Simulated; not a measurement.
# Mg4Pt2Si2, ωPBEh: a self-consistent calculation at fixed positions

Program: an electronic-structure code (development build), plane waves with its own PAW datasets. The cell is strained, with displaced atoms. It was generated, and needn't be a real material.

## Input

Lengths are in Å, energies in eV and positions fractional. Keys for the starting density, mixing and convergence are left out.

```yaml
crystal:
  lattice:
    - [2.040489, 3.570858, -0.054741]
    - [-2.117771, 3.615477, 0.133989]
    - [-0.378968, 0.091873, 8.685951]
  atoms:
    - { symbol: Mg, position: [0.39767, 0.36075, 0.554362] }
    - { symbol: Mg, position: [0.50398, 0.752441, 0.039732] }
    - { symbol: Mg, position: [0.30161, 0.356404, 0.922634] }
    - { symbol: Mg, position: [0.64174, 0.785667, 0.38734] }
    - { symbol: Pt, position: [0.269016, 0.316851, 0.287209] }
    - { symbol: Pt, position: [0.607799, 0.757479, 0.728945] }
    - { symbol: Si, position: [0.061997, 0.954995, 0.26391] }
    - { symbol: Si, position: [0.088215, 0.988815, 0.731499] }
kpoints:
  mp_grid: { grid: [4, 3, 1], shift: [0, 0, 0] }
magnetization:
  spin_polarized: false
scf:
  occupations: { method: fermi_dirac }
hamiltonian:
  pseudopotentials: { kind: paw }
  xc: wpbeh
basis:
  ecutwfc: 420
```

## Result

The hybrid ran on the mesh above. Its free energy and density were then corrected to a 5×5×2 mesh, by adding the change that a PBE run showed between the two meshes.

- Free energy: -33997.0669 eV per cell, -4249.6334 eV per atom (its zero depends on the PAW datasets)
- Valence electrons: 84
- k-points at the start of the run: 7
- Spin: not polarised

Electrons near each atom are the smooth valence density's integral over a sphere (radii in Å: Mg 1.40, Pt 1.40, Si 1.40). The spheres may overlap, only waves up to 11 Å⁻¹ are summed, and the values aren't ionic charges.

| Atom | Electrons |
|---|---|
| Mg 1 | 9.39 |
| Mg 2 | 9.12 |
| Mg 3 | 9.13 |
| Mg 4 | 10.16 |
| Pt 5 | 17.70 |
| Pt 6 | 17.63 |
| Si 7 | 4.19 |
| Si 8 | 4.94 |

Long-wave Fourier components of the smooth valence density, as the integral over the cell of the density times exp(-iG·r), in electrons:

| h k l | d, Å | Re | Im |
|---|---|---|---|
| 0 0 1 | 8.659 | -5.47 | -0.61 |
| 0 0 2 | 4.329 | -11.1 | 8.40 |
| 0 1 0 | 3.622 | -9.00 | 4.87 |
| 1 1 0 | 3.592 | -27.1 | -0.90 |
| 1 0 0 | 3.560 | -29.4 | -11.8 |
| 0 1 1 | 3.451 | -11.3 | 3.42 |
| 1 0 -1 | 3.372 | 11.5 | 2.04 |
| 1 1 1 | 3.342 | 10.1 | -1.62 |
| 1 1 -1 | 3.294 | -1.80 | -11.0 |
| 0 1 -1 | 3.242 | 10.6 | 2.45 |
| 1 0 1 | 3.219 | -8.47 | -10.3 |
| 0 1 2 | 2.906 | 0.69 | -3.39 |
| 0 0 3 | 2.886 | 17.4 | 0.52 |
| 1 0 -2 | 2.843 | -8.69 | -4.39 |

This state isn't known to be the ground state.
